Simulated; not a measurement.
# Mg2S2, a composed functional: a self-consistent calculation at fixed positions

Program: an electronic-structure code (development build), plane waves with its own PAW datasets. The cell is disordered. It was generated, and needn't be a real material.

## Input

Lengths are in Å, energies in eV and positions fractional. Keys for the starting density, mixing and convergence are left out.

```yaml
crystal:
  lattice:
    - [4.563685, 0.35401, 0.234013]
    - [0.6063, 4.34221, -0.148339]
    - [-0.042879, 0.148582, 3.724522]
  atoms:
    - { symbol: Mg, position: [0.983978, 0.958095, 0.259396] }
    - { symbol: Mg, position: [0.601028, 0.539611, 0.295322] }
    - { symbol: S, position: [0.438648, 0.067604, 0.590751] }
    - { symbol: S, position: [0.145643, 0.430051, 0.966453] }
kpoints:
  mp_grid: { grid: [4, 4, 5], shift: [0.5, 0.0, 0.0] }
magnetization:
  spin_polarized: false
scf:
  occupations: { method: fermi_dirac }
  lower_state_search: "off"
hamiltonian:
  pseudopotentials: { kind: paw }
  xc: { exchange: slater, correlation: lyp }
basis:
  ecutwfc: 420
```

## Result

- Free energy: -5490.2827 eV per cell, -1372.5707 eV per atom (its zero depends on the PAW datasets)
- Energy extrapolated to zero smearing: -5490.2758 eV per cell
- Valence electrons: 32
- k-points at the start of the run: 40
- Spin: not polarised

Electrons near each atom are the smooth valence density's integral over a sphere (radii in Å: Mg 1.40, S 1.32). The spheres may overlap, only waves up to 11 Å⁻¹ are summed, and the values aren't ionic charges.

| Atom | Electrons |
|---|---|
| Mg 1 | 9.05 |
| Mg 2 | 9.05 |
| S 3 | 5.40 |
| S 4 | 5.40 |

Long-wave Fourier components of the smooth valence density, as its integral over the cell times exp(-iG·r), in electrons:

| h k l | d, Å | Re | Im |
|---|---|---|---|
| 1 0 0 | 4.475 | 0.24 | 0.84 |
| 0 1 0 | 4.287 | -0.01 | 0.84 |
| 0 0 1 | 3.724 | -2.17 | -12.6 |
| 1 1 0 | 3.487 | 5.40 | -1.45 |
| 1 0 1 | 2.925 | 10.2 | -4.82 |
| 0 1 -1 | 2.819 | -6.48 | -1.21 |
| 1 -1 0 | 2.812 | 10.9 | -3.07 |
| 0 1 1 | 2.804 | 1.69 | -0.26 |
| 1 0 -1 | 2.804 | -0.97 | 0.12 |
| 1 1 1 | 2.583 | -4.35 | -9.44 |
| 1 1 -1 | 2.509 | 1.15 | 13.3 |
| 1 -1 1 | 2.277 | -4.50 | -9.43 |
| 2 0 0 | 2.237 | 8.47 | -5.01 |
| 1 -1 -1 | 2.212 | 1.48 | 14.7 |

This state isn't known to be the ground state.
